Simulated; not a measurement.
# O8Se2Ru2, r2SCAN: a self-consistent calculation at fixed positions

Program: an electronic-structure code (development build), plane waves with its own PAW datasets. The cell is a known structure type with other elements put in, at an estimated volume. It was generated, and needn't be a real material.

## Input

Lengths are in Å, energies in eV and positions fractional. Keys for the starting density, mixing and convergence are left out.

```yaml
crystal:
  lattice:
    - [2.74497, 4.110346, 0.0]
    - [2.74497, -4.110346, 0.0]
    - [0.0, 0.0, -6.449612]
  atoms:
    - { symbol: O, position: [0.718, 0.772, 0.75] }
    - { symbol: O, position: [0.282, 0.228, 0.25] }
    - { symbol: O, position: [0.772, 0.718, 0.25] }
    - { symbol: O, position: [0.228, 0.282, 0.75] }
    - { symbol: O, position: [0.243, 0.757, 0.978] }
    - { symbol: O, position: [0.757, 0.243, 0.478] }
    - { symbol: O, position: [0.757, 0.243, 0.022] }
    - { symbol: O, position: [0.243, 0.757, 0.522] }
    - { symbol: Se, position: [0.354, 0.646, 0.75] }
    - { symbol: Se, position: [0.646, 0.354, 0.25] }
    - { symbol: Ru, position: [0.0, 0.0, 0.0] }
    - { symbol: Ru, position: [0.0, 0.0, 0.5] }
kpoints:
  mp_grid: { grid: [4, 4, 3], shift: [0.0, 0.0, 0.0] }
magnetization:
  spin_polarized: false
scf:
  occupations: { method: fermi_dirac }
  lower_state_search: "off"
hamiltonian:
  pseudopotentials: { kind: paw }
  xc: r2scan
basis:
  ecutwfc: 500
```

## Result

- Free energy: -27271.2743 eV per cell, -2272.6062 eV per atom (its zero depends on the PAW datasets)
- Energy extrapolated to zero smearing: -27271.2478 eV per cell
- Valence electrons: 112
- k-points at the start of the run: 14
- Spin: not polarised

Electrons near each atom are the smooth valence density's integral over a sphere (radii in Å: O 0.95, Se 1.40, Ru 1.40). The spheres may overlap, only waves up to 11 Å⁻¹ are summed, and the values aren't ionic charges.

| Atom | Electrons |
|---|---|
| O 1 | 5.84 |
| O 2 | 5.84 |
| O 3 | 5.84 |
| O 4 | 5.84 |
| O 5 | 5.74 |
| O 6 | 5.74 |
| O 7 | 5.74 |
| O 8 | 5.74 |
| Se 9 | 17.51 |
| Se 10 | 17.51 |
| Ru 11 | 15.25 |
| Ru 12 | 15.25 |

Long-wave Fourier components of the smooth valence density, as its integral over the cell times exp(-iG·r), in electrons:

| h k l | d, Å | Re | Im |
|---|---|---|---|
| 0 1 0 | 4.566 | 9.70 | 0.00 |
| 1 0 0 | 4.566 | 9.70 | 0.00 |
| 1 -1 0 | 4.110 | 15.9 | 0.00 |
| 0 1 1 | 3.726 | -21.5 | 0.00 |
| 0 1 -1 | 3.726 | 21.5 | 0.00 |
| 1 0 1 | 3.726 | 21.5 | 0.00 |
| 1 0 -1 | 3.726 | -21.5 | 0.00 |
| 1 -1 1 | 3.466 | -27.9 | 0.00 |
| 1 -1 -1 | 3.466 | 27.9 | 0.00 |
| 0 0 2 | 3.225 | -2.09 | 0.00 |
| 1 1 0 | 2.745 | 37.3 | 0.00 |
| 0 1 2 | 2.634 | 30.0 | 0.00 |
| 0 1 -2 | 2.634 | 30.0 | 0.00 |
| 1 0 2 | 2.634 | 30.0 | 0.00 |

This state isn't known to be the ground state.
